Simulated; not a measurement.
# Sr2Ga4Te4, r2SCAN: a self-consistent calculation at fixed positions

Program: an electronic-structure code (development build), plane waves with its own PAW datasets. The cell is a known structure type with other elements put in, at an estimated volume. It was generated, and needn't be a real material.

## Input

Lengths are in Å, energies in eV and positions fractional. Keys for the starting density, mixing and convergence are left out.

```yaml
crystal:
  lattice:
    - [2.15122, 3.726021, 0.0]
    - [-2.15122, 3.726021, 0.0]
    - [0.0, 0.0, 18.716584]
  atoms:
    - { symbol: Sr, position: [0.0, 0.0, 0.5] }
    - { symbol: Sr, position: [0.0, 0.0, 0.0] }
    - { symbol: Ga, position: [0.6667, 0.6666, 0.32753] }
    - { symbol: Ga, position: [0.3334, 0.3333, 0.82753] }
    - { symbol: Ga, position: [0.6667, 0.6666, 0.17247] }
    - { symbol: Ga, position: [0.3333, 0.3333, 0.67247] }
    - { symbol: Te, position: [0.3333, 0.3334, 0.39116] }
    - { symbol: Te, position: [0.6666, 0.6667, 0.89116] }
    - { symbol: Te, position: [0.3333, 0.3334, 0.10884] }
    - { symbol: Te, position: [0.6667, 0.6667, 0.60884] }
kpoints:
  mp_grid: { grid: [5, 5, 1], shift: [0.0, 0.0, 0.5] }
magnetization:
  spin_polarized: false
scf:
  occupations: { method: fermi_dirac }
  lower_state_search: "off"
hamiltonian:
  pseudopotentials: { kind: paw }
  xc: r2scan
basis:
  ecutwfc: 500
```

## Result

- Free energy: -50255.8572 eV per cell, -5025.5857 eV per atom (its zero depends on the PAW datasets)
- Energy extrapolated to zero smearing: -50255.8129 eV per cell
- Valence electrons: 136
- k-points at the start of the run: 9
- Spin: not polarised

Electrons near each atom are the smooth valence density's integral over a sphere (radii in Å: Sr 1.40, Ga 1.40, Te 1.40). The spheres may overlap, only waves up to 11 Å⁻¹ are summed, and the values aren't ionic charges.

| Atom | Electrons |
|---|---|
| Sr 1 | 8.10 |
| Sr 2 | 8.10 |
| Ga 3 | 11.87 |
| Ga 4 | 11.87 |
| Ga 5 | 11.87 |
| Ga 6 | 11.87 |
| Te 7 | 14.27 |
| Te 8 | 14.27 |
| Te 9 | 14.27 |
| Te 10 | 14.27 |

Long-wave Fourier components of the smooth valence density, as its integral over the cell times exp(-iG·r), in electrons:

| h k l | d, Å | Re | Im |
|---|---|---|---|
| 0 0 2 | 9.358 | 2.19 | 0.00 |
| 0 0 4 | 4.679 | -48.4 | 0.00 |
| 0 1 0 | 3.726 | -31.0 | 0.00 |
| 1 0 0 | 3.726 | -31.0 | 0.00 |
| 1 1 0 | 3.726 | -31.0 | 0.00 |
| 0 1 1 | 3.654 | 6.60 | 0.02 |
| 0 1 -1 | 3.654 | -6.60 | -0.02 |
| 1 0 1 | 3.654 | 6.60 | -0.01 |
| 1 0 -1 | 3.654 | -6.61 | 0.01 |
| 1 1 1 | 3.654 | -6.60 | -0.01 |
| 1 1 -1 | 3.654 | 6.61 | 0.01 |
| 0 1 2 | 3.462 | 17.5 | 0.00 |
| 0 1 -2 | 3.462 | 17.5 | 0.00 |
| 1 1 2 | 3.462 | 17.5 | 0.01 |

This state isn't known to be the ground state.
